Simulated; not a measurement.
# As2IrMnO7, r2SCAN: a self-consistent calculation at fixed positions

Program: an electronic-structure code (development build), plane waves with its own PAW datasets. The cell is a crystal's, with a point defect. It was generated, and needn't be a real material.

## Input

Lengths are in Å, energies in eV and positions fractional. Keys for the starting density, mixing and convergence are left out.

```yaml
crystal:
  lattice:
    - [3.281774, 4.244876, -0.008851]
    - [3.31601, -4.27125, 0.021752]
    - [1.025139, 0.012232, -4.610743]
  atoms:
    - { symbol: As, position: [0.768183, 0.770931, 0.406109] }
    - { symbol: As, position: [0.229053, 0.223963, 0.58897] }
    - { symbol: Ir, position: [0.684076, 0.310391, 0.004687] }
    - { symbol: Mn, position: [0.30509, 0.693436, 0.000218] }
    - { symbol: O, position: [0.607347, 0.610583, 0.727794] }
    - { symbol: O, position: [0.394807, 0.391572, 0.280607] }
    - { symbol: O, position: [0.006598, 0.000811, 0.499283] }
    - { symbol: O, position: [0.607131, 0.926204, 0.22145] }
    - { symbol: O, position: [0.079355, 0.394002, 0.779572] }
    - { symbol: O, position: [0.391431, 0.077588, 0.772636] }
    - { symbol: O, position: [0.929386, 0.612084, 0.216491] }
kpoints:
  mp_grid: { grid: [4, 4, 4], shift: [0.5, 0.5, 0.0] }
magnetization:
  spin_polarized: false
scf:
  occupations: { method: fermi_dirac, width: 0.051 }
  lower_state_search: "off"
hamiltonian:
  pseudopotentials: { kind: paw }
  xc: r2scan
total_charge: -1
basis:
  ecutwfc: 500
```

## Result

- Free energy: -29538.7733 eV per cell, -2685.3430 eV per atom (its zero depends on the PAW datasets)
- Energy extrapolated to zero smearing: -29538.7348 eV per cell
- Valence electrons: 105
- k-points at the start of the run: 32
- Spin: not polarised

Electrons near each atom are the smooth valence density's integral over a sphere (radii in Å: As 1.40, Ir 1.40, Mn 1.40, O 0.95). The spheres may overlap, only waves up to 11 Å⁻¹ are summed, and the values aren't ionic charges.

| Atom | Electrons |
|---|---|
| As 1 | 17.53 |
| As 2 | 18.04 |
| Ir 3 | 16.06 |
| Mn 4 | 14.55 |
| O 5 | 5.92 |
| O 6 | 5.97 |
| O 7 | 6.11 |
| O 8 | 5.94 |
| O 9 | 5.90 |
| O 10 | 5.96 |
| O 11 | 5.91 |

Long-wave Fourier components of the smooth valence density, as its integral over the cell times exp(-iG·r), in electrons:

| h k l | d, Å | Re | Im |
|---|---|---|---|
| 0 1 0 | 5.162 | -7.75 | -0.60 |
| 1 0 0 | 5.115 | -8.84 | 0.06 |
| 0 0 1 | 4.613 | 2.39 | -0.63 |
| 1 -1 0 | 4.258 | 12.1 | -1.60 |
| 1 0 1 | 3.769 | 2.60 | 0.58 |
| 0 1 1 | 3.768 | 1.06 | 0.55 |
| 1 1 0 | 3.222 | -9.75 | 0.22 |
| 0 1 -1 | 3.184 | -28.5 | 0.68 |
| 1 0 -1 | 3.161 | -28.2 | 0.00 |
| 1 -1 1 | 3.140 | -39.8 | 0.05 |
| 1 -1 -1 | 3.118 | -39.5 | -0.30 |
| 1 1 1 | 2.957 | 43.0 | 0.73 |
| 1 -2 0 | 2.607 | 15.6 | 1.06 |
| 2 -1 0 | 2.589 | 14.0 | 1.34 |

This state isn't known to be the ground state.
